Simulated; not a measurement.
# I2Pd8Os6, a composed functional: a self-consistent calculation at fixed positions

Program: an electronic-structure code (development build), plane waves with its own PAW datasets. The cell is a known structure type with other elements put in, at an estimated volume. It was generated, and needn't be a real material.

## Input

Lengths are in Å, energies in eV and positions fractional. Keys for the starting density, mixing and convergence are left out.

```yaml
crystal:
  lattice:
    - [3.53566162, 0.0, 0.0]
    - [1.76783081, -7.19744049, 0.0]
    - [0.0, 0.0, -11.84461143]
  atoms:
    - { symbol: I, position: [0.5, 0.0, 0.0] }
    - { symbol: I, position: [0.5, 0.0, 0.5] }
    - { symbol: Pd, position: [0.156, 0.688, 0.891] }
    - { symbol: Pd, position: [0.844, 0.312, 0.391] }
    - { symbol: Pd, position: [0.844, 0.312, 0.109] }
    - { symbol: Pd, position: [0.156, 0.688, 0.609] }
    - { symbol: Pd, position: [0.377, 0.246, 0.75] }
    - { symbol: Pd, position: [0.623, 0.754, 0.25] }
    - { symbol: Os, position: [0.0149, 0.9702, 0.75] }
    - { symbol: Os, position: [0.9851, 0.0298, 0.25] }
    - { symbol: Pd, position: [0.655, 0.69, 0.75] }
    - { symbol: Pd, position: [0.345, 0.31, 0.25] }
    - { symbol: Os, position: [0.2002, 0.5996, 0.3927] }
    - { symbol: Os, position: [0.7998, 0.4004, 0.8927] }
    - { symbol: Os, position: [0.7998, 0.4004, 0.6073] }
    - { symbol: Os, position: [0.2002, 0.5996, 0.1073] }
kpoints:
  mp_grid: { grid: [5, 3, 2], shift: [0.5, 0.0, 0.5] }
magnetization:
  spin_polarized: false
scf:
  occupations: { method: fermi_dirac }
  lower_state_search: "off"
hamiltonian:
  pseudopotentials: { kind: paw }
  xc: { exchange: r2scan, correlation: pbesol }
basis:
  ecutwfc: 500
```

## Result

- Free energy: -139467.6533 eV per cell, -8716.7283 eV per atom (its zero depends on the PAW datasets)
- Energy extrapolated to zero smearing: -139467.2160 eV per cell
- Valence electrons: 274
- k-points at the start of the run: 8
- Spin: not polarised

Electrons near each atom are the smooth valence density's integral over a sphere (radii in Å: I 1.40, Pd 1.40, Os 1.40). The spheres may overlap, only waves up to 11 Å⁻¹ are summed, and the values aren't ionic charges.

| Atom | Electrons |
|---|---|
| I 1 | 14.97 |
| I 2 | 14.97 |
| Pd 3 | 17.54 |
| Pd 4 | 17.54 |
| Pd 5 | 17.54 |
| Pd 6 | 17.54 |
| Pd 7 | 17.41 |
| Pd 8 | 17.41 |
| Os 9 | 14.61 |
| Os 10 | 14.61 |
| Pd 11 | 17.79 |
| Pd 12 | 17.79 |
| Os 13 | 14.52 |
| Os 14 | 14.52 |
| Os 15 | 14.52 |
| Os 16 | 14.52 |

Long-wave Fourier components of the smooth valence density, as its integral over the cell times exp(-iG·r), in electrons:

| h k l | d, Å | Re | Im |
|---|---|---|---|
| 0 1 0 | 7.197 | -24.4 | 0.00 |
| 0 1 1 | 6.151 | -20.3 | 0.00 |
| 0 1 -1 | 6.151 | 20.3 | 0.00 |
| 0 0 2 | 5.922 | -37.2 | 0.00 |
| 0 1 2 | 4.573 | -1.01 | 0.00 |
| 0 1 -2 | 4.573 | -1.01 | 0.00 |
| 0 2 0 | 3.599 | -26.3 | 0.00 |
| 0 1 3 | 3.462 | -18.4 | 0.00 |
| 0 1 -3 | 3.462 | 18.4 | 0.00 |
| 0 2 1 | 3.443 | 9.70 | 0.00 |
| 0 2 -1 | 3.443 | -9.70 | 0.00 |
| 1 0 0 | 3.434 | 6.38 | 0.00 |
| 1 1 0 | 3.434 | 6.38 | 0.00 |
| 1 0 1 | 3.298 | 1.36 | 0.00 |

This state isn't known to be the ground state.
